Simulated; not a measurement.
# GeSe, a composed functional: a self-consistent calculation at fixed positions

Program: an electronic-structure code (development build), plane waves with its own PAW datasets. The cell is a known structure type with other elements put in, then strained and with its atoms displaced. It was generated, and needn't be a real material.

## Input

Lengths are in Å, energies in eV and positions fractional. Keys for the starting density, mixing and convergence are left out.

```yaml
crystal:
  lattice:
    - [-0.09979, 2.944502, 2.934551]
    - [2.829667, -0.07929, 2.914051]
    - [2.705021, 2.799356, 0.045356]
  atoms:
    - { symbol: Ge, position: [0.019334, 0.009987, 0.982921] }
    - { symbol: Se, position: [0.48814, 0.537937, 0.498425] }
kpoints:
  mp_grid: { grid: [5, 5, 6], shift: [0.5, 0.5, 0.0] }
magnetization:
  spin_polarized: false
scf:
  occupations: { method: fermi_dirac }
  lower_state_search: "off"
hamiltonian:
  pseudopotentials: { kind: paw }
  xc: { exchange: { rpw86: 0.3, slater: 0.7 }, correlation: pbesol }
basis:
  ecutwfc: 420
```

## Result

- Free energy: -9628.9840 eV per cell, -4814.4920 eV per atom (its zero depends on the PAW datasets)
- Energy extrapolated to zero smearing: -9628.9811 eV per cell
- Valence electrons: 30
- k-points at the start of the run: 76
- Spin: not polarised

Electrons near each atom are the smooth valence density's integral over a sphere (radii in Å: Ge 1.40, Se 1.40). The spheres may overlap, only waves up to 11 Å⁻¹ are summed, and the values aren't ionic charges.

| Atom | Electrons |
|---|---|
| Ge 1 | 12.44 |
| Se 2 | 14.85 |

Long-wave Fourier components of the smooth valence density, as its integral over the cell times exp(-iG·r), in electrons:

| h k l | d, Å | Re | Im |
|---|---|---|---|
| 1 0 0 | 3.421 | -1.55 | -2.11 |
| 0 1 0 | 3.391 | -1.18 | 2.12 |
| 1 1 1 | 3.265 | -1.33 | 0.98 |
| 0 0 1 | 3.198 | -1.44 | 0.95 |
| 1 0 1 | 2.904 | 20.0 | 0.77 |
| 1 1 0 | 2.901 | 19.7 | -3.45 |
| 0 1 1 | 2.811 | 19.3 | -1.97 |
| 1 -1 0 | 2.104 | 15.3 | 2.09 |
| 2 1 1 | 2.077 | 15.4 | -2.12 |
| 0 1 -1 | 2.029 | 14.9 | -3.19 |
| 1 2 1 | 2.029 | 14.6 | -4.05 |
| 1 0 -1 | 2.009 | 14.9 | -1.15 |
| 1 1 2 | 1.945 | 14.6 | -0.87 |
| 2 0 1 | 1.796 | -0.21 | -2.00 |

This state isn't known to be the ground state.
